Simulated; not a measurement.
# Mn2Ge2Mg2La2Ni2N2P2, r2SCAN: a self-consistent calculation at fixed positions

Program: an electronic-structure code (development build), plane waves with its own PAW datasets. The cell is a stack of two films. It was generated, and needn't be a real material.

## Input

Lengths are in Å, energies in eV and positions fractional. Keys for the starting density, mixing and convergence are left out.

```yaml
crystal:
  lattice:
    - [4.011249, -0.009316, -0.021285]
    - [0.018317, -7.856352, -0.005817]
    - [-0.042061, 0.005846, 7.92794]
  atoms:
    - { symbol: Mn, position: [0.235388, 0.266792, 0.294357] }
    - { symbol: Mn, position: [0.721724, 0.127964, 0.15269] }
    - { symbol: Ge, position: [0.772199, 0.442103, 0.238222] }
    - { symbol: Ge, position: [0.308085, 0.969063, 0.195091] }
    - { symbol: Mg, position: [0.847948, 0.712355, 0.063232] }
    - { symbol: Mg, position: [0.264531, 0.624457, 0.37986] }
    - { symbol: La, position: [0.314614, 0.49513, 0.820908] }
    - { symbol: La, position: [0.723143, 0.171969, 0.538091] }
    - { symbol: Ni, position: [0.771787, 0.835075, 0.810116] }
    - { symbol: Ni, position: [0.268772, 0.871114, 0.531184] }
    - { symbol: "N", position: [0.803865, 0.354503, 0.830219] }
    - { symbol: "N", position: [0.330257, 0.355441, 0.537162] }
    - { symbol: P, position: [0.256772, 0.957751, 0.811141] }
    - { symbol: P, position: [0.781982, 0.731985, 0.581734] }
kpoints:
  mp_grid: { grid: [5, 3, 3], shift: [0.5, 0.0, 0.5] }
magnetization:
  spin_polarized: false
scf:
  occupations: { method: cold, width: 0.1898 }
  lower_state_search: "off"
hamiltonian:
  pseudopotentials: { kind: paw }
  xc: r2scan
basis:
  ecutwfc: 500
```

## Result

- Free energy: -46773.5061 eV per cell, -3340.9647 eV per atom (its zero depends on the PAW datasets)
- Energy extrapolated to zero smearing: -46773.4995 eV per cell
- Valence electrons: 156
- k-points at the start of the run: 23
- Spin: not polarised

Electrons near each atom are the smooth valence density's integral over a sphere (radii in Å: Mn 1.40, Ge 1.40, Mg 1.40, La 1.40, Ni 1.38, N 1.02, P 1.39). The spheres may overlap, only waves up to 11 Å⁻¹ are summed, and the values aren't ionic charges.

| Atom | Electrons |
|---|---|
| Mn 1 | 14.84 |
| Mn 2 | 14.63 |
| Ge 3 | 13.14 |
| Ge 4 | 13.22 |
| Mg 5 | 9.10 |
| Mg 6 | 9.14 |
| La 7 | 8.38 |
| La 8 | 8.45 |
| Ni 9 | 18.34 |
| Ni 10 | 17.89 |
| N 11 | 4.68 |
| N 12 | 4.83 |
| P 13 | 4.58 |
| P 14 | 4.98 |

Long-wave Fourier components of the smooth valence density, as its integral over the cell times exp(-iG·r), in electrons:

| h k l | d, Å | Re | Im |
|---|---|---|---|
| 0 0 1 | 7.928 | -8.65 | -19.1 |
| 0 1 0 | 7.856 | 13.6 | 5.82 |
| 0 1 -1 | 5.584 | 27.2 | -1.63 |
| 0 1 1 | 5.576 | -27.9 | 3.63 |
| 1 0 0 | 4.011 | -2.82 | -0.20 |
| 0 0 2 | 3.964 | -22.6 | -3.49 |
| 0 2 0 | 3.928 | -8.53 | 23.4 |
| 1 0 -1 | 3.594 | 18.7 | 31.2 |
| 1 1 0 | 3.579 | -2.90 | 0.33 |
| 1 -1 0 | 3.566 | -8.13 | -10.1 |
| 1 0 1 | 3.564 | -6.00 | 34.8 |
| 0 1 -2 | 3.541 | 9.96 | 36.8 |
| 0 1 2 | 3.537 | 0.36 | -3.64 |
| 0 2 -1 | 3.522 | 28.6 | -2.51 |

This state isn't known to be the ground state.
